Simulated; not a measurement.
# Y2Pd4Mn4, PBE: a self-consistent calculation at fixed positions

Program: an electronic-structure code (development build), plane waves with its own PAW datasets. The cell is a crystal's, with a point defect. It was generated, and needn't be a real material.

## Input

Lengths are in Å, energies in eV and positions fractional. Keys for the starting density, mixing and convergence are left out.

```yaml
crystal:
  lattice:
    - [-2.145991, 2.115462, 5.101964]
    - [4.159425, 0.048009, -0.075679]
    - [2.242009, 6.130639, -4.971297]
  atoms:
    - { symbol: "Y", position: [0.018729, 0.019553, 0.996782] }
    - { symbol: "Y", position: [0.509697, 0.017811, 0.496183] }
    - { symbol: Pd, position: [0.123402, 0.269825, 0.643727] }
    - { symbol: Pd, position: [0.614663, 0.277141, 0.123109] }
    - { symbol: Pd, position: [0.372742, 0.726358, 0.867856] }
    - { symbol: Mn, position: [0.890166, 0.743452, 0.38473] }
    - { symbol: Mn, position: [0.061168, 0.3743, 0.324123] }
    - { symbol: Pd, position: [0.567736, 0.379433, 0.819912] }
    - { symbol: Mn, position: [0.429641, 0.639263, 0.177023] }
    - { symbol: Mn, position: [0.927008, 0.621373, 0.699906] }
kpoints:
  mp_grid: { grid: [4, 5, 3], shift: [0.0, 0.5, 0.5] }
magnetization:
  spin_polarized: false
scf:
  occupations: { method: fermi_dirac }
  lower_state_search: "off"
hamiltonian:
  pseudopotentials: { kind: paw }
  xc: pbe
basis:
  ecutwfc: 420
```

## Result

- Free energy: -51181.8661 eV per cell, -5118.1866 eV per atom (its zero depends on the PAW datasets)
- Energy extrapolated to zero smearing: -51181.5789 eV per cell
- Valence electrons: 154
- k-points at the start of the run: 31
- Spin: not polarised

Electrons near each atom are the smooth valence density's integral over a sphere (radii in Å: Y 1.40, Pd 1.40, Mn 1.40). The spheres may overlap, only waves up to 11 Å⁻¹ are summed, and the values aren't ionic charges.

| Atom | Electrons |
|---|---|
| Y 1 | 8.82 |
| Y 2 | 8.77 |
| Pd 3 | 17.59 |
| Pd 4 | 17.62 |
| Pd 5 | 17.71 |
| Mn 6 | 14.56 |
| Mn 7 | 14.64 |
| Pd 8 | 17.82 |
| Mn 9 | 14.72 |
| Mn 10 | 14.81 |

Long-wave Fourier components of the smooth valence density, as its integral over the cell times exp(-iG·r), in electrons:

| h k l | d, Å | Re | Im |
|---|---|---|---|
| 0 0 1 | 7.542 | 4.99 | 7.72 |
| 1 0 0 | 5.283 | -3.24 | -2.17 |
| 1 0 -1 | 5.027 | -42.1 | -1.32 |
| 1 -1 -1 | 3.892 | -12.1 | -5.23 |
| 1 0 1 | 3.856 | -24.2 | 0.08 |
| 0 1 0 | 3.792 | -27.6 | -3.69 |
| 0 0 2 | 3.771 | -21.8 | 2.67 |
| 0 1 1 | 3.672 | -2.24 | -3.47 |
| 1 -1 0 | 3.646 | -0.45 | -1.01 |
| 1 0 -2 | 3.570 | -1.49 | -0.09 |
| 1 -1 -2 | 3.297 | -0.46 | -0.03 |
| 0 1 -1 | 3.161 | -2.82 | 3.33 |
| 0 1 2 | 2.962 | 8.74 | -0.65 |
| 1 -1 1 | 2.892 | 7.96 | 0.99 |

This state isn't known to be the ground state.
